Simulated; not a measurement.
# Si2Se2Zr2, r2SCAN: a self-consistent calculation at fixed positions

Program: an electronic-structure code (development build), plane waves with its own PAW datasets. The cell is a known structure type with other elements put in, then strained and with its atoms displaced. It was generated, and needn't be a real material.

## Input

Lengths are in Å, energies in eV and positions fractional. Keys for the starting density, mixing and convergence are left out.

```yaml
crystal:
  lattice:
    - [3.748212, -0.022235, -0.016953]
    - [-0.022235, 3.742209, 0.0061]
    - [-0.038538, 0.013867, 8.4821]
  atoms:
    - { symbol: Si, position: [0.989221, 0.019819, 0.009861] }
    - { symbol: Si, position: [0.48691, 0.461171, 0.009938] }
    - { symbol: Se, position: [0.998188, 0.512591, 0.636727] }
    - { symbol: Se, position: [0.511811, 0.030498, 0.369695] }
    - { symbol: Zr, position: [0.002832, 0.483652, 0.268221] }
    - { symbol: Zr, position: [0.500875, 0.991521, 0.729035] }
kpoints:
  mp_grid: { grid: [5, 5, 2], shift: [0.5, 0.5, 0.0] }
magnetization:
  spin_polarized: false
scf:
  occupations: { method: fermi_dirac }
  lower_state_search: "off"
hamiltonian:
  pseudopotentials: { kind: paw }
  xc: r2scan
basis:
  ecutwfc: 500
```

## Result

- Free energy: -20630.9226 eV per cell, -3438.4871 eV per atom (its zero depends on the PAW datasets)
- Energy extrapolated to zero smearing: -20630.8983 eV per cell
- Valence electrons: 64
- k-points at the start of the run: 26
- Spin: not polarised

Electrons near each atom are the smooth valence density's integral over a sphere (radii in Å: Si 1.40, Se 1.40, Zr 1.40). The spheres may overlap, only waves up to 11 Å⁻¹ are summed, and the values aren't ionic charges.

| Atom | Electrons |
|---|---|
| Si 1 | 3.34 |
| Si 2 | 3.34 |
| Se 3 | 15.23 |
| Se 4 | 15.23 |
| Zr 5 | 9.98 |
| Zr 6 | 9.90 |

Long-wave Fourier components of the smooth valence density, as the integral over the cell of the density times exp(-iG·r), in electrons:

| h k l | d, Å | Re | Im |
|---|---|---|---|
| 0 0 1 | 8.482 | -16.0 | -0.05 |
| 0 0 2 | 4.241 | -14.2 | -0.68 |
| 1 0 0 | 3.748 | 0.06 | 0.95 |
| 0 1 0 | 3.742 | -0.15 | -2.42 |
| 1 0 -1 | 3.440 | 0.08 | -4.85 |
| 0 1 1 | 3.428 | -3.80 | -3.64 |
| 0 1 -1 | 3.420 | 3.15 | 4.46 |
| 1 0 1 | 3.417 | 0.84 | 3.46 |
| 0 0 3 | 2.827 | 22.3 | -1.24 |
| 1 0 -2 | 2.821 | -0.26 | 18.3 |
| 0 1 2 | 2.810 | 3.91 | 18.0 |
| 0 1 -2 | 2.801 | -2.09 | -18.0 |
| 1 0 2 | 2.796 | -1.54 | -18.2 |
| 1 -1 0 | 2.664 | -28.6 | -1.14 |

This state isn't known to be the ground state.
